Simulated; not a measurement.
# Y2Ni8Sn2, r2SCAN: a self-consistent calculation at fixed positions

Program: an electronic-structure code (development build), plane waves with its own PAW datasets. The cell is a known structure type with other elements put in, then strained and with its atoms displaced. It was generated, and needn't be a real material.

## Input

Lengths are in Å, energies in eV and positions fractional. Keys for the starting density, mixing and convergence are left out.

```yaml
crystal:
  lattice:
    - [2.695685, 4.714259, 0.019874]
    - [-2.786971, 4.766963, 0.006928]
    - [0.01749, 0.020905, 7.283363]
  atoms:
    - { symbol: "Y", position: [0.000231, 0.986935, 0.5047] }
    - { symbol: Ni, position: [0.481436, 0.511451, 0.196411] }
    - { symbol: Ni, position: [0.526698, 0.990321, 0.206114] }
    - { symbol: Ni, position: [0.98455, 0.497478, 0.187918] }
    - { symbol: Ni, position: [0.015509, 0.493876, 0.810419] }
    - { symbol: Ni, position: [0.474121, 0.015459, 0.801328] }
    - { symbol: Ni, position: [0.47845, 0.518343, 0.796224] }
    - { symbol: Ni, position: [0.328355, 0.337877, 0.501249] }
    - { symbol: Ni, position: [0.670624, 0.675145, 0.50273] }
    - { symbol: "Y", position: [0.998852, 0.987896, 0.997774] }
    - { symbol: Sn, position: [0.347944, 0.325579, 0.009873] }
    - { symbol: Sn, position: [0.677217, 0.670594, 0.987488] }
kpoints:
  mp_grid: { grid: [4, 4, 3], shift: [0.0, 0.0, 0.5] }
magnetization:
  spin_polarized: false
scf:
  occupations: { method: fermi_dirac, width: 0.1401 }
  lower_state_search: "off"
hamiltonian:
  pseudopotentials: { kind: paw }
  xc: r2scan
basis:
  ecutwfc: 500
```

## Result

- Free energy: -66550.0881 eV per cell, -5545.8407 eV per atom (its zero depends on the PAW datasets)
- Energy extrapolated to zero smearing: -66549.7966 eV per cell
- Valence electrons: 194
- k-points at the start of the run: 26
- Spin: not polarised

Electrons near each atom are the smooth valence density's integral over a sphere (radii in Å: Y 1.40, Ni 1.38, Sn 1.40). The spheres may overlap, only waves up to 11 Å⁻¹ are summed, and the values aren't ionic charges.

| Atom | Electrons |
|---|---|
| Y 1 | 8.60 |
| Ni 2 | 18.26 |
| Ni 3 | 18.18 |
| Ni 4 | 18.39 |
| Ni 5 | 18.46 |
| Ni 6 | 18.31 |
| Ni 7 | 18.17 |
| Ni 8 | 17.33 |
| Ni 9 | 17.31 |
| Y 10 | 8.92 |
| Sn 11 | 14.10 |
| Sn 12 | 14.01 |

Long-wave Fourier components of the smooth valence density, as its integral over the cell times exp(-iG·r), in electrons:

| h k l | d, Å | Re | Im |
|---|---|---|---|
| 0 0 1 | 7.283 | 24.4 | 1.12 |
| 0 1 0 | 4.786 | -42.5 | 3.33 |
| 1 1 0 | 4.740 | -44.9 | 3.55 |
| 1 0 0 | 4.706 | -42.4 | -3.07 |
| 0 1 -1 | 4.002 | -6.86 | 0.01 |
| 0 1 1 | 3.997 | -5.72 | -0.86 |
| 1 1 1 | 3.983 | -3.27 | 0.42 |
| 1 0 1 | 3.966 | 4.12 | -0.15 |
| 1 1 -1 | 3.962 | -6.74 | 0.06 |
| 1 0 -1 | 3.940 | -8.91 | -0.55 |
| 0 0 2 | 3.642 | -8.60 | -0.81 |
| 0 1 -2 | 2.900 | 8.84 | -2.25 |
| 0 1 2 | 2.896 | 7.70 | 2.32 |
| 1 1 2 | 2.896 | 8.64 | -0.74 |

This state isn't known to be the ground state.
